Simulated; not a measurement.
# SbNi2Li3O6, a composed functional: a self-consistent calculation at fixed positions

Program: an electronic-structure code (development build), plane waves with its own PAW datasets. The cell is a slab in vacuum. It was generated, and needn't be a real material.

## Input

Lengths are in Å, energies in eV and positions fractional. Keys for the starting density, mixing and convergence are left out.

```yaml
crystal:
  lattice:
    - [4.99913, 0.0, 0.0]
    - [0.820141, -5.078602, 0.0]
    - [0.0, 0.0, 12.188074]
  atoms:
    - { symbol: Sb, position: [0.166893, 0.315159, 0.219257] }
    - { symbol: Ni, position: [0.250438, 0.708621, 0.332619] }
    - { symbol: Ni, position: [0.111386, 0.802379, 0.10827] }
    - { symbol: Li, position: [0.679444, 0.085091, 0.28197] }
    - { symbol: Li, position: [0.575196, 0.554529, 0.172856] }
    - { symbol: Li, position: [0.512146, 0.078985, 0.057665] }
    - { symbol: O, position: [0.834508, 0.170046, 0.162232] }
    - { symbol: O, position: [0.416369, 0.447901, 0.305667] }
    - { symbol: O, position: [0.803138, 0.681005, 0.012514] }
    - { symbol: O, position: [0.381547, 0.888892, 0.196305] }
    - { symbol: O, position: [0.276127, 0.395604, 0.06645] }
    - { symbol: O, position: [0.975087, 0.692957, 0.244423] }
kpoints:
  mp_grid: { grid: [4, 4, 1], shift: [0.5, 0.0, 0.0] }
magnetization:
  spin_polarized: false
scf:
  occupations: { method: fermi_dirac }
  lower_state_search: "off"
hamiltonian:
  pseudopotentials: { kind: paw }
  xc:
    exchange: { pbe: { weight: 1.0, kappa: 0.524, mu: 0.1093 } }
    correlation: { pbe: { weight: 1.0, beta: 0.0427 } }
basis:
  ecutwfc: 420
```

## Result

- Free energy: -21944.6033 eV per cell, -1828.7169 eV per atom (its zero depends on the PAW datasets)
- Energy extrapolated to zero smearing: -21944.3837 eV per cell
- Valence electrons: 96
- k-points at the start of the run: 8
- Spin: not polarised

Electrons near each atom are the smooth valence density's integral over a sphere (radii in Å: Sb 1.40, Ni 1.38, Li 1.40, O 0.95). The spheres may overlap, only waves up to 11 Å⁻¹ are summed, and the values aren't ionic charges.

| Atom | Electrons |
|---|---|
| Sb 1 | 13.88 |
| Ni 2 | 19.54 |
| Ni 3 | 17.95 |
| Li 4 | 3.58 |
| Li 5 | 3.75 |
| Li 6 | 3.22 |
| O 7 | 5.62 |
| O 8 | 6.11 |
| O 9 | 5.31 |
| O 10 | 5.67 |
| O 11 | 5.57 |
| O 12 | 5.72 |

Long-wave Fourier components of the smooth valence density, as the integral over the cell of the density times exp(-iG·r), in electrons:

| h k l | d, Å | Re | Im |
|---|---|---|---|
| 0 0 1 | 12.188 | 25.9 | -71.6 |
| 0 0 2 | 6.094 | -26.1 | -19.9 |
| 0 1 0 | 5.079 | -8.94 | 21.9 |
| 1 0 0 | 4.935 | 13.0 | -34.0 |
| 0 1 1 | 4.688 | 16.7 | 9.40 |
| 0 1 -1 | 4.688 | -9.25 | -3.68 |
| 1 0 1 | 4.574 | -19.1 | -7.90 |
| 1 0 -1 | 4.574 | 39.9 | 9.56 |
| 0 0 3 | 4.063 | 3.43 | -0.21 |
| 0 1 2 | 3.901 | -0.16 | -7.01 |
| 0 1 -2 | 3.901 | 8.09 | 12.5 |
| 1 1 0 | 3.860 | 14.5 | 18.9 |
| 1 0 2 | 3.835 | 0.07 | 1.84 |
| 1 0 -2 | 3.835 | -1.63 | 28.0 |

This state isn't known to be the ground state. Spin polarisation was switched off, and a magnetic state may lie much lower.
